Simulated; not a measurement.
# In3Rh3Dy3, a composed functional: a self-consistent calculation at fixed positions

Program: an electronic-structure code (development build), plane waves with its own PAW datasets. The cell is disordered. It was generated, and needn't be a real material.

## Input

Lengths are in Å, energies in eV and positions fractional. Keys for the starting density, mixing and convergence are left out.

```yaml
crystal:
  lattice:
    - [5.973939, -0.233663, -0.296812]
    - [-0.1132, 5.907998, -0.1447]
    - [0.06748, 0.092221, 5.828752]
  atoms:
    - { symbol: In, position: [0.241003, 0.057429, 0.583702] }
    - { symbol: In, position: [0.93837, 0.7139, 0.575459] }
    - { symbol: In, position: [0.639464, 0.536518, 0.271317] }
    - { symbol: Rh, position: [0.548627, 0.091327, 0.267777] }
    - { symbol: Rh, position: [0.500706, 0.305993, 0.874931] }
    - { symbol: Rh, position: [0.823928, 0.159616, 0.629498] }
    - { symbol: Dy, position: [0.128692, 0.321657, 0.188611] }
    - { symbol: Dy, position: [0.046554, 0.813618, 0.06035] }
    - { symbol: Dy, position: [0.543522, 0.799292, 0.855759] }
kpoints:
  mp_grid: { grid: [3, 3, 3], shift: [0.0, 0.0, 0.0] }
magnetization:
  spin_polarized: false
scf:
  occupations: { method: fermi_dirac }
  lower_state_search: "off"
hamiltonian:
  pseudopotentials: { kind: paw }
  xc: { exchange: { b88: 0.12, pbe: 0.88 }, correlation: lyp }
basis:
  ecutwfc: 420
```

## Result

- Free energy: -67786.4557 eV per cell, -7531.8284 eV per atom (its zero depends on the PAW datasets)
- Energy extrapolated to zero smearing: -67785.3482 eV per cell
- Valence electrons: 150
- k-points at the start of the run: 14
- Spin: not polarised

Electrons near each atom are the smooth valence density's integral over a sphere (radii in Å: In 1.40, Rh 1.40, Dy 1.40). The spheres may overlap, only waves up to 11 Å⁻¹ are summed, and the values aren't ionic charges.

| Atom | Electrons |
|---|---|
| In 1 | 11.83 |
| In 2 | 11.74 |
| In 3 | 11.69 |
| Rh 4 | 16.24 |
| Rh 5 | 16.25 |
| Rh 6 | 16.18 |
| Dy 7 | 18.01 |
| Dy 8 | 18.06 |
| Dy 9 | 18.08 |

Long-wave Fourier components of the smooth valence density, as its integral over the cell times exp(-iG·r), in electrons:

| h k l | d, Å | Re | Im |
|---|---|---|---|
| 1 0 0 | 5.972 | -6.98 | 6.80 |
| 0 1 0 | 5.901 | 17.1 | -8.63 |
| 0 0 1 | 5.825 | 11.0 | -2.53 |
| 1 -1 0 | 4.323 | 4.53 | -14.5 |
| 1 0 -1 | 4.254 | -1.81 | -1.37 |
| 0 1 -1 | 4.169 | 1.55 | -0.31 |
| 0 1 1 | 4.123 | -17.6 | 22.1 |
| 1 0 1 | 4.090 | -20.5 | -18.9 |
| 1 1 0 | 4.082 | -7.99 | 8.47 |
| 1 -1 -1 | 3.506 | 10.4 | 0.74 |
| 1 -1 1 | 3.438 | 2.14 | 0.86 |
| 1 1 -1 | 3.398 | -2.57 | -5.71 |
| 1 1 1 | 3.290 | 2.88 | 23.1 |
| 2 0 0 | 2.986 | 30.3 | -26.7 |

This state isn't known to be the ground state.
